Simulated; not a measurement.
# In4Au2Ca2, PBE: a self-consistent calculation at fixed positions

Program: an electronic-structure code (development build), plane waves with its own PAW datasets. The cell is a crystal's, with a point defect. It was generated, and needn't be a real material.

## Input

Lengths are in Å, energies in eV and positions fractional. Keys for the starting density, mixing and convergence are left out.

```yaml
crystal:
  lattice:
    - [4.586193, -0.032103, -0.003849]
    - [2.33169, -5.603162, 0.017211]
    - [0.006454, 0.026692, -7.525139]
  atoms:
    - { symbol: In, position: [0.821864, 0.416308, 0.748583] }
    - { symbol: Au, position: [0.21459, 0.583485, 0.249816] }
    - { symbol: Ca, position: [0.096526, 0.857386, 0.743724] }
    - { symbol: Ca, position: [0.965876, 0.121521, 0.254726] }
    - { symbol: In, position: [0.378163, 0.308, 0.954942] }
    - { symbol: In, position: [0.664085, 0.719842, 0.457566] }
    - { symbol: Au, position: [0.629487, 0.71703, 0.043397] }
    - { symbol: In, position: [0.35226, 0.28525, 0.549709] }
kpoints:
  mp_grid: { grid: [4, 3, 3], shift: [0.5, 0.5, 0.5] }
magnetization:
  spin_polarized: false
scf:
  occupations: { method: gaussian, width: 0.0456 }
  lower_state_search: "off"
hamiltonian:
  pseudopotentials: { kind: paw }
  xc: pbe
basis:
  ecutwfc: 420
```

## Result

- Free energy: -52326.5205 eV per cell, -6540.8151 eV per atom (its zero depends on the PAW datasets)
- Energy extrapolated to zero smearing: -52326.5181 eV per cell
- Valence electrons: 110
- k-points at the start of the run: 18
- Spin: not polarised

Electrons near each atom are the smooth valence density's integral over a sphere (radii in Å: In 1.40, Au 1.40, Ca 1.40). The spheres may overlap, only waves up to 11 Å⁻¹ are summed, and the values aren't ionic charges.

| Atom | Electrons |
|---|---|
| In 1 | 11.72 |
| Au 2 | 17.91 |
| Ca 3 | 8.43 |
| Ca 4 | 8.38 |
| In 5 | 11.54 |
| In 6 | 11.52 |
| Au 7 | 17.78 |
| In 8 | 11.57 |

Long-wave Fourier components of the smooth valence density, as the integral over the cell of the density times exp(-iG·r), in electrons:

| h k l | d, Å | Re | Im |
|---|---|---|---|
| 0 0 1 | 7.525 | 4.96 | -6.70 |
| 0 1 0 | 5.587 | -24.4 | 9.54 |
| 0 1 -1 | 4.501 | -16.8 | 1.69 |
| 0 1 1 | 4.471 | 11.1 | 8.74 |
| 1 1 0 | 4.263 | -7.79 | 0.43 |
| 1 0 0 | 4.222 | -7.68 | -3.64 |
| 0 0 2 | 3.763 | -1.51 | -3.37 |
| 1 1 -1 | 3.711 | -7.25 | -1.98 |
| 1 1 1 | 3.708 | 8.42 | -5.24 |
| 1 0 1 | 3.689 | -13.9 | 3.27 |
| 1 0 -1 | 3.675 | 1.55 | 2.98 |
| 0 1 -2 | 3.131 | 0.17 | 1.62 |
| 0 1 2 | 3.111 | 4.63 | 1.94 |
| 1 2 0 | 2.911 | 21.1 | -6.99 |

This state isn't known to be the ground state.
